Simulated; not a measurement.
# BYbRh3As3LiEu, r2SCAN: a self-consistent calculation at fixed positions

Program: an electronic-structure code (development build), plane waves with its own PAW datasets. The cell is a stack of two films. It was generated, and needn't be a real material.

## Input

Lengths are in Å, energies in eV and positions fractional. Keys for the starting density, mixing and convergence are left out.

```yaml
crystal:
  lattice:
    - [4.478631, -0.014987, 0.017176]
    - [-0.014987, 4.471895, -0.037005]
    - [0.036113, -0.077806, 9.324825]
  atoms:
    - { symbol: B, position: [0.851789, 0.687986, 0.324886] }
    - { symbol: Yb, position: [0.378788, 0.211707, 0.100158] }
    - { symbol: Rh, position: [0.408148, 0.676186, 0.307127] }
    - { symbol: Rh, position: [0.918384, 0.159218, 0.323574] }
    - { symbol: Rh, position: [0.92983, 0.661991, 0.070113] }
    - { symbol: As, position: [0.094731, 0.621867, 0.572759] }
    - { symbol: As, position: [0.078952, 0.036539, 0.812558] }
    - { symbol: As, position: [0.585501, 0.080441, 0.575595] }
    - { symbol: Li, position: [0.076573, 0.115753, 0.549005] }
    - { symbol: Eu, position: [0.573185, 0.565289, 0.851541] }
kpoints:
  mp_grid: { grid: [4, 4, 2], shift: [0.5, 0.5, 0.5] }
magnetization:
  spin_polarized: false
scf:
  occupations: { method: gaussian, width: 0.1777 }
  lower_state_search: standard
hamiltonian:
  pseudopotentials: { kind: paw }
  xc: r2scan
basis:
  ecutwfc: 500
```

## Result

- Free energy: -56780.5757 eV per cell, -5678.0576 eV per atom (its zero depends on the PAW datasets)
- Energy extrapolated to zero smearing: -56780.5081 eV per cell
- Valence electrons: 143
- k-points at the start of the run: 16
- Spin: not polarised

Electrons near each atom are the smooth valence density's integral over a sphere (radii in Å: B 1.15, Yb 1.40, Rh 1.40, As 1.40, Li 1.40, Eu 1.40). The spheres may overlap, only waves up to 11 Å⁻¹ are summed, and the values aren't ionic charges.

| Atom | Electrons |
|---|---|
| B 1 | 2.78 |
| Yb 2 | 22.08 |
| Rh 3 | 16.23 |
| Rh 4 | 16.22 |
| Rh 5 | 16.17 |
| As 6 | 13.90 |
| As 7 | 14.00 |
| As 8 | 13.87 |
| Li 9 | 4.08 |
| Eu 10 | 14.79 |

Long-wave Fourier components of the smooth valence density, as its integral over the cell times exp(-iG·r), in electrons:

| h k l | d, Å | Re | Im |
|---|---|---|---|
| 0 0 1 | 9.324 | 5.63 | -12.9 |
| 0 0 2 | 4.662 | -0.88 | -7.94 |
| 1 0 0 | 4.479 | 1.05 | -8.78 |
| 0 1 0 | 4.471 | 2.02 | -1.64 |
| 0 1 -1 | 4.058 | -3.33 | -7.20 |
| 1 0 1 | 4.049 | -9.53 | -0.56 |
| 1 0 -1 | 4.025 | -2.63 | -7.56 |
| 0 1 1 | 4.006 | -13.9 | -0.39 |
| 0 1 -2 | 3.254 | 4.99 | 1.43 |
| 1 0 2 | 3.242 | -9.32 | 4.61 |
| 1 0 -2 | 3.217 | 11.5 | -2.30 |
| 0 1 2 | 3.201 | -14.5 | -2.74 |
| 1 -1 0 | 3.175 | 8.84 | -8.88 |
| 1 1 0 | 3.154 | 2.08 | 7.27 |

This state isn't known to be the ground state.
